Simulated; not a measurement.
# SnCd, a composed functional: a self-consistent calculation at fixed positions

Program: an electronic-structure code (development build), plane waves with its own PAW datasets. The cell is a crystal's, with a point defect. It was generated, and needn't be a real material.

## Input

Lengths are in Å, energies in eV and positions fractional. Keys for the starting density, mixing and convergence are left out.

```yaml
crystal:
  lattice:
    - [0.035388, 3.654588, 3.786553]
    - [3.726664, -0.014315, 3.836256]
    - [3.655794, 3.633421, 0.056555]
  atoms:
    - { symbol: Sn, position: [0.997533, 0.066665, 0.001459] }
    - { symbol: Cd, position: [0.232105, 0.158045, 0.278707] }
kpoints:
  mp_grid: { grid: [4, 4, 4], shift: [0.0, 0.0, 0.0] }
magnetization:
  spin_polarized: false
scf:
  occupations: { method: fermi_dirac, width: 0.0109 }
  lower_state_search: "off"
hamiltonian:
  pseudopotentials: { kind: paw }
  xc: { exchange: r2scan, correlation: pbe }
basis:
  ecutwfc: 500
```

## Result

- Free energy: -14303.8902 eV per cell, -7151.9451 eV per atom (its zero depends on the PAW datasets)
- Energy extrapolated to zero smearing: -14303.8898 eV per cell
- Valence electrons: 34
- k-points at the start of the run: 36
- Spin: not polarised

Electrons near each atom are the smooth valence density's integral over a sphere (radii in Å: Sn 1.40, Cd 1.40). The spheres may overlap, only waves up to 11 Å⁻¹ are summed, and the values aren't ionic charges.

| Atom | Electrons |
|---|---|
| Sn 1 | 12.04 |
| Cd 2 | 18.62 |

Long-wave Fourier components of the smooth valence density, as its integral over the cell times exp(-iG·r), in electrons:

| h k l | d, Å | Re | Im |
|---|---|---|---|
| 0 1 0 | 4.325 | 18.4 | -17.8 |
| 1 1 1 | 4.302 | 1.55 | 9.94 |
| 1 0 0 | 4.250 | 12.1 | -15.8 |
| 0 0 1 | 4.217 | 7.32 | -15.8 |
| 1 1 0 | 3.782 | -2.97 | -13.5 |
| 0 1 1 | 3.672 | -5.32 | -9.74 |
| 1 0 1 | 3.651 | -5.61 | 1.08 |
| 1 2 1 | 2.673 | 10.7 | 5.57 |
| 2 1 1 | 2.629 | 16.4 | 4.40 |
| 0 1 -1 | 2.624 | 15.5 | 5.52 |
| 1 -1 0 | 2.602 | 17.4 | -2.41 |
| 1 0 -1 | 2.598 | 18.6 | 3.67 |
| 1 1 2 | 2.577 | 17.5 | 1.09 |
| 1 2 0 | 2.286 | -6.09 | -1.43 |

This state isn't known to be the ground state.
